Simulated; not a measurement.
# Ta2O5, a composed functional: a self-consistent calculation at fixed positions

Program: an electronic-structure code (development build), plane waves with its own PAW datasets. The cell is strained, with displaced atoms. It was generated, and needn't be a real material.

## Input

Lengths are in Å, energies in eV and positions fractional. Keys for the starting density, mixing and convergence are left out.

```yaml
crystal:
  lattice:
    - [2.71802144, 2.44992914, 0.10992513]
    - [2.58922674, -2.30671489, 0.00072677]
    - [1.73917355, -0.07910879, -5.62158735]
  atoms:
    - { symbol: Ta, position: [0.2437307, 0.2008755, 0.73221397] }
    - { symbol: Ta, position: [0.79475338, 0.83789466, 0.26394529] }
    - { symbol: O, position: [0.3643884, 0.00573339, 0.08325848] }
    - { symbol: O, position: [0.9568488, 0.61852572, 0.9237447] }
    - { symbol: O, position: [0.76028075, 0.4123224, 0.68697701] }
    - { symbol: O, position: [0.59493265, 0.24771277, 0.31865665] }
    - { symbol: O, position: [0.21449699, 0.81115317, 0.50666539] }
kpoints:
  mp_grid: { grid: [5, 5, 3], shift: [0.0, 0.0, 0.5] }
magnetization:
  spin_polarized: false
scf:
  occupations: { method: fermi_dirac, width: 0.0548 }
  lower_state_search: "off"
hamiltonian:
  pseudopotentials: { kind: paw }
  xc:
    exchange: { pbe: { weight: 1.0, kappa: 0.846, mu: 0.1298 } }
    correlation: { pbe: { weight: 1.0, beta: 0.0406 } }
basis:
  ecutwfc: 420
```

## Result

- Free energy: -22451.6771 eV per cell, -3207.3824 eV per atom (its zero depends on the PAW datasets)
- Energy extrapolated to zero smearing: -22451.6766 eV per cell
- Valence electrons: 56
- k-points at the start of the run: 38
- Spin: not polarised

Electrons near each atom are the smooth valence density's integral over a sphere (radii in Å: Ta 1.40, O 0.95). The spheres may overlap, only waves up to 11 Å⁻¹ are summed, and the values aren't ionic charges.

| Atom | Electrons |
|---|---|
| Ta 1 | 11.50 |
| Ta 2 | 12.31 |
| O 3 | 5.74 |
| O 4 | 5.66 |
| O 5 | 5.80 |
| O 6 | 6.10 |
| O 7 | 5.75 |

Long-wave Fourier components of the smooth valence density, as its integral over the cell times exp(-iG·r), in electrons:

| h k l | d, Å | Re | Im |
|---|---|---|---|
| 0 0 1 | 5.652 | -2.20 | 0.08 |
| 1 0 0 | 3.591 | 1.26 | 0.21 |
| 0 1 0 | 3.367 | 5.03 | -0.44 |
| 1 0 1 | 3.281 | 11.2 | 5.72 |
| 0 1 1 | 3.211 | 8.79 | -7.65 |
| 1 0 -1 | 2.831 | -6.54 | -5.68 |
| 0 0 2 | 2.826 | -8.59 | -0.69 |
| 0 1 -1 | 2.653 | -6.56 | 9.25 |
| 1 1 1 | 2.609 | -0.58 | -2.19 |
| 1 1 0 | 2.547 | -6.63 | 0.27 |
| 0 1 2 | 2.437 | -2.35 | 6.21 |
| 1 0 2 | 2.419 | -2.53 | -5.91 |
| 1 -1 0 | 2.374 | -2.55 | -14.2 |
| 1 -1 -1 | 2.224 | -2.20 | -0.84 |

This state isn't known to be the ground state.
